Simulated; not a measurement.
# K2Dy2S4, PBE +U: a self-consistent calculation at fixed positions

Program: an electronic-structure code (development build), plane waves with its own PAW datasets. The cell matches entry 2020012 of the Crystallography Open Database, at 0.965 times its volume per atom.

## Input

Lengths are in Å, energies in eV and positions fractional. Keys for the starting density, mixing and convergence are left out.

```yaml
crystal:
  lattice:
    - [0.0, 2.2999104, 14.41985856]
    - [3.98357469, 0.0, 0.0]
    - [0.0, -2.29992028, 7.20992928]
  atoms:
    - { symbol: K, position: [0.0, 0.0, 0.0] }
    - { symbol: K, position: [0.5, 0.5, 0.0] }
    - { symbol: Dy, position: [0.0, 0.5, 0.5], spin: 5.0 }
    - { symbol: Dy, position: [0.5, 0.0, 0.5], spin: -5.0 }
    - { symbol: S, position: [0.2345, 0.0, 0.2345] }
    - { symbol: S, position: [0.7345, 0.5, 0.2345] }
    - { symbol: S, position: [0.2655, 0.5, 0.7655] }
    - { symbol: S, position: [0.7655, 0.0, 0.7655] }
kpoints:
  mp_grid: { grid: [3, 5, 5], shift: [0.5, 0.0, 0.5] }
magnetization:
  spin_polarized: true
scf:
  occupations: { method: fermi_dirac, width: 0.1372 }
hamiltonian:
  pseudopotentials: { kind: paw }
  xc: pbe
  hubbard:
    projectors: all-electron-ortho-atomic
    sites: [{ species: Dy, l: f, u: 8.03, j: 0.61 }]
basis:
  ecutwfc: 420
```

## Result

- Free energy: -27908.7597 eV per cell, -3488.5950 eV per atom (its zero depends on the PAW datasets)
- Energy extrapolated to zero smearing: -27908.7597 eV per cell
- Valence electrons: 82
- k-points at the start of the run: 24
- Spin: collinear
- Total spin moment of the cell: about 0.0 μB

Electrons near each atom are the smooth valence density's integral over a sphere (radii in Å: K 1.40, Dy 1.40, S 1.32). The spheres may overlap, only waves up to 11 Å⁻¹ are summed, and the values aren't ionic charges. The spin moments are the program's own, from other spheres that don't overlap.

| Atom | Electrons | Spin moment, μB |
|---|---|---|
| K 1 | 7.88 | 0.00 |
| K 2 | 7.88 | 0.00 |
| Dy 3 | 17.71 | 4.99 |
| Dy 4 | 17.71 | -4.99 |
| S 5 | 5.43 | -0.01 |
| S 6 | 5.43 | 0.01 |
| S 7 | 5.43 | 0.01 |
| S 8 | 5.43 | -0.01 |

Long-wave Fourier components of the smooth valence density, as its integral over the cell times exp(-iG·r), in electrons:

| h k l | d, Å | Re | Im |
|---|---|---|---|
| 2 0 1 | 7.210 | -26.4 | 0.00 |
| 4 0 2 | 3.605 | 27.9 | 0.00 |
| 1 1 0 | 3.407 | -14.5 | 0.00 |
| 1 -1 0 | 3.407 | -14.5 | 0.00 |
| 0 0 1 | 3.407 | -14.5 | 0.00 |
| 1 1 1 | 3.287 | 25.2 | 0.00 |
| 1 -1 1 | 3.287 | 25.2 | 0.00 |
| 2 0 0 | 3.287 | 25.2 | 0.00 |
| 2 0 2 | 2.908 | 43.7 | 0.00 |
| 3 1 1 | 2.908 | 43.7 | 0.00 |
| 3 -1 1 | 2.908 | 43.7 | 0.00 |
| 3 1 2 | 2.697 | -9.80 | 0.00 |
| 3 -1 2 | 2.697 | -9.80 | 0.00 |
| 4 0 1 | 2.697 | -9.85 | 0.00 |

This state isn't known to be the ground state. An open f shell has many self-consistent states, and a run often ends in a higher one.
